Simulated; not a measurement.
# MnPt3As3Sb3, r2SCAN: a self-consistent calculation at fixed positions

Program: an electronic-structure code (development build), plane waves with its own PAW datasets. The cell is a stack of two films. It was generated, and needn't be a real material.

## Input

Lengths are in Å, energies in eV and positions fractional. Keys for the starting density, mixing and convergence are left out.

```yaml
crystal:
  lattice:
    - [5.710461, -0.004619, 0.007675]
    - [0.003208, -3.993823, 0.007105]
    - [0.014098, -0.018776, 10.517899]
  atoms:
    - { symbol: Mn, position: [0.587653, 0.602711, 0.087246] }
    - { symbol: Pt, position: [0.104729, 0.663018, 0.0647] }
    - { symbol: Pt, position: [0.887776, 0.123752, 0.200644] }
    - { symbol: Pt, position: [0.417888, 0.08999, 0.183203] }
    - { symbol: As, position: [0.808035, 0.209111, 0.411138] }
    - { symbol: As, position: [0.248266, 0.667693, 0.634492] }
    - { symbol: As, position: [0.76504, 0.207888, 0.84195] }
    - { symbol: Sb, position: [0.331978, 0.219974, 0.393904] }
    - { symbol: Sb, position: [0.785563, 0.712178, 0.612272] }
    - { symbol: Sb, position: [0.242091, 0.178019, 0.847933] }
kpoints:
  mp_grid: { grid: [3, 5, 2], shift: [0.5, 0.5, 0.0] }
magnetization:
  spin_polarized: false
scf:
  occupations: { method: fermi_dirac, width: 0.1183 }
  lower_state_search: "off"
hamiltonian:
  pseudopotentials: { kind: paw }
  xc: r2scan
basis:
  ecutwfc: 500
```

## Result

- Free energy: -75599.6668 eV per cell, -7559.9667 eV per atom (its zero depends on the PAW datasets)
- Energy extrapolated to zero smearing: -75599.4070 eV per cell
- Valence electrons: 159
- k-points at the start of the run: 16
- Spin: not polarised

Electrons near each atom are the smooth valence density's integral over a sphere (radii in Å: Mn 1.40, Pt 1.40, As 1.40, Sb 1.40). The spheres may overlap, only waves up to 11 Å⁻¹ are summed, and the values aren't ionic charges.

| Atom | Electrons |
|---|---|
| Mn 1 | 14.26 |
| Pt 2 | 16.82 |
| Pt 3 | 17.03 |
| Pt 4 | 17.22 |
| As 5 | 14.17 |
| As 6 | 13.87 |
| As 7 | 13.75 |
| Sb 8 | 13.18 |
| Sb 9 | 12.95 |
| Sb 10 | 12.87 |

Long-wave Fourier components of the smooth valence density, as its integral over the cell times exp(-iG·r), in electrons:

| h k l | d, Å | Re | Im |
|---|---|---|---|
| 0 0 1 | 10.518 | 12.7 | -19.2 |
| 1 0 0 | 5.710 | 2.56 | 0.90 |
| 0 0 2 | 5.259 | -6.42 | -20.8 |
| 1 0 1 | 5.024 | 2.70 | 1.72 |
| 1 0 -1 | 5.013 | -4.02 | -11.6 |
| 0 1 0 | 3.994 | 8.68 | -20.0 |
| 1 0 2 | 3.874 | -0.50 | 0.86 |
| 1 0 -2 | 3.863 | 5.39 | -2.71 |
| 0 1 1 | 3.738 | -17.2 | -11.2 |
| 0 1 -1 | 3.729 | 15.0 | 15.7 |
| 0 0 3 | 3.506 | -19.1 | -12.3 |
| 1 1 0 | 3.275 | 8.70 | 5.66 |
| 1 -1 0 | 3.270 | -8.04 | -0.85 |
| 0 1 2 | 3.186 | 34.6 | 38.5 |

This state isn't known to be the ground state.
